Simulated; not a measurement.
# SnScNi2, PBE: a self-consistent calculation at fixed positions

Program: an electronic-structure code (development build), plane waves with its own PAW datasets. The cell is disordered. It was generated, and needn't be a real material.

## Input

Lengths are in Å, energies in eV and positions fractional. Keys for the starting density, mixing and convergence are left out.

```yaml
crystal:
  lattice:
    - [5.031675, 0.674405, -0.387172]
    - [-0.3075, 3.650567, 0.757315]
    - [-0.301922, -0.112214, 3.447109]
  atoms:
    - { symbol: Sn, position: [0.103607, 0.010162, 0.430042] }
    - { symbol: Sc, position: [0.557401, 0.118995, 0.969076] }
    - { symbol: Ni, position: [0.791507, 0.530368, 0.448564] }
    - { symbol: Ni, position: [0.160367, 0.56405, 0.01711] }
kpoints:
  mp_grid: { grid: [4, 5, 5], shift: [0.0, 0.0, 0.0] }
magnetization:
  spin_polarized: false
scf:
  occupations: { method: fermi_dirac }
  lower_state_search: "off"
hamiltonian:
  pseudopotentials: { kind: paw }
  xc: pbe
basis:
  ecutwfc: 420
```

## Result

- Free energy: -19839.3698 eV per cell, -4959.8424 eV per atom (its zero depends on the PAW datasets)
- Energy extrapolated to zero smearing: -19839.3250 eV per cell
- Valence electrons: 61
- k-points at the start of the run: 51
- Spin: not polarised

Electrons near each atom are the smooth valence density's integral over a sphere (radii in Å: Sn 1.40, Sc 1.40, Ni 1.38). The spheres may overlap, only waves up to 11 Å⁻¹ are summed, and the values aren't ionic charges.

| Atom | Electrons |
|---|---|
| Sn 1 | 12.79 |
| Sc 2 | 9.70 |
| Ni 3 | 17.82 |
| Ni 4 | 18.02 |

Long-wave Fourier components of the smooth valence density, as the integral over the cell of the density times exp(-iG·r), in electrons:

| h k l | d, Å | Re | Im |
|---|---|---|---|
| 1 0 0 | 5.010 | 13.5 | -1.77 |
| 0 1 0 | 3.674 | -13.4 | 3.03 |
| 0 0 1 | 3.355 | -0.65 | -8.62 |
| 1 1 0 | 3.058 | -4.77 | 1.50 |
| 1 0 -1 | 3.045 | -8.32 | -11.5 |
| 1 -1 0 | 2.877 | -11.0 | -12.4 |
| 0 1 1 | 2.743 | -0.56 | 2.30 |
| 1 0 1 | 2.587 | -6.00 | -21.5 |
| 1 -1 -1 | 2.509 | -14.9 | 22.1 |
| 2 0 0 | 2.505 | -10.2 | -15.0 |
| 1 1 1 | 2.315 | -8.15 | 28.9 |
| 0 1 -1 | 2.276 | -3.49 | -3.25 |
| 1 1 -1 | 2.208 | 1.25 | 28.8 |
| 2 0 -1 | 2.200 | 7.55 | -17.0 |

This state isn't known to be the ground state. Spin polarisation was switched off, and a magnetic state may lie much lower.
